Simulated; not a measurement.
# Sn2Hf2Pd2Ge, r2SCAN: a self-consistent calculation at fixed positions

Program: an electronic-structure code (development build), plane waves with its own PAW datasets. The cell is a crystal's, with a point defect. It was generated, and needn't be a real material.

## Input

Lengths are in Å, energies in eV and positions fractional. Keys for the starting density, mixing and convergence are left out.

```yaml
crystal:
  lattice:
    - [-3.34311, 6.798944, 3.257729]
    - [3.480409, 0.092972, 3.209084]
    - [3.484578, 3.425805, 0.088802]
  atoms:
    - { symbol: Sn, position: [0.242343, 0.747248, 0.52535] }
    - { symbol: Sn, position: [0.776485, 0.240357, 0.514023] }
    - { symbol: Hf, position: [0.984121, 0.026915, 0.961564] }
    - { symbol: Hf, position: [0.509124, 0.551573, 0.968404] }
    - { symbol: Pd, position: [0.138771, 0.361452, 0.243585] }
    - { symbol: Pd, position: [0.654565, 0.845291, 0.271515] }
    - { symbol: Ge, position: [0.910671, 0.60271, 0.753485] }
kpoints:
  mp_grid: { grid: [3, 5, 5], shift: [0.0, 0.5, 0.5] }
magnetization:
  spin_polarized: false
scf:
  occupations: { method: gaussian, width: 0.0173 }
  lower_state_search: "off"
hamiltonian:
  pseudopotentials: { kind: paw }
  xc: r2scan
basis:
  ecutwfc: 500
```

## Result

- Free energy: -61818.5548 eV per cell, -8831.2221 eV per atom (its zero depends on the PAW datasets)
- Energy extrapolated to zero smearing: -61818.5547 eV per cell
- Valence electrons: 130
- k-points at the start of the run: 38
- Spin: not polarised

Electrons near each atom are the smooth valence density's integral over a sphere (radii in Å: Sn 1.40, Hf 1.40, Pd 1.40, Ge 1.40). The spheres may overlap, only waves up to 11 Å⁻¹ are summed, and the values aren't ionic charges.

| Atom | Electrons |
|---|---|
| Sn 1 | 12.33 |
| Sn 2 | 12.36 |
| Hf 3 | 24.11 |
| Hf 4 | 23.68 |
| Pd 5 | 17.44 |
| Pd 6 | 17.46 |
| Ge 7 | 13.25 |

Long-wave Fourier components of the smooth valence density, as its integral over the cell times exp(-iG·r), in electrons:

| h k l | d, Å | Re | Im |
|---|---|---|---|
| 1 0 0 | 7.681 | 15.1 | 11.6 |
| 0 1 1 | 4.179 | -8.62 | -5.53 |
| 1 0 1 | 4.041 | -5.82 | 10.7 |
| 1 1 1 | 3.944 | 20.0 | 19.3 |
| 0 1 0 | 3.856 | -8.62 | 10.4 |
| 2 0 0 | 3.841 | 17.5 | -12.4 |
| 0 0 1 | 3.802 | 18.2 | -5.09 |
| 1 -1 0 | 3.800 | 22.3 | 28.4 |
| 1 -1 -1 | 3.447 | 20.6 | 11.5 |
| 2 0 1 | 3.387 | 19.6 | 18.1 |
| 1 1 0 | 3.175 | 17.1 | -7.45 |
| 2 -1 0 | 3.084 | -4.05 | -2.94 |
| 2 1 1 | 3.083 | -0.04 | 3.34 |
| 1 0 -1 | 3.001 | 4.25 | -7.05 |

This state isn't known to be the ground state.
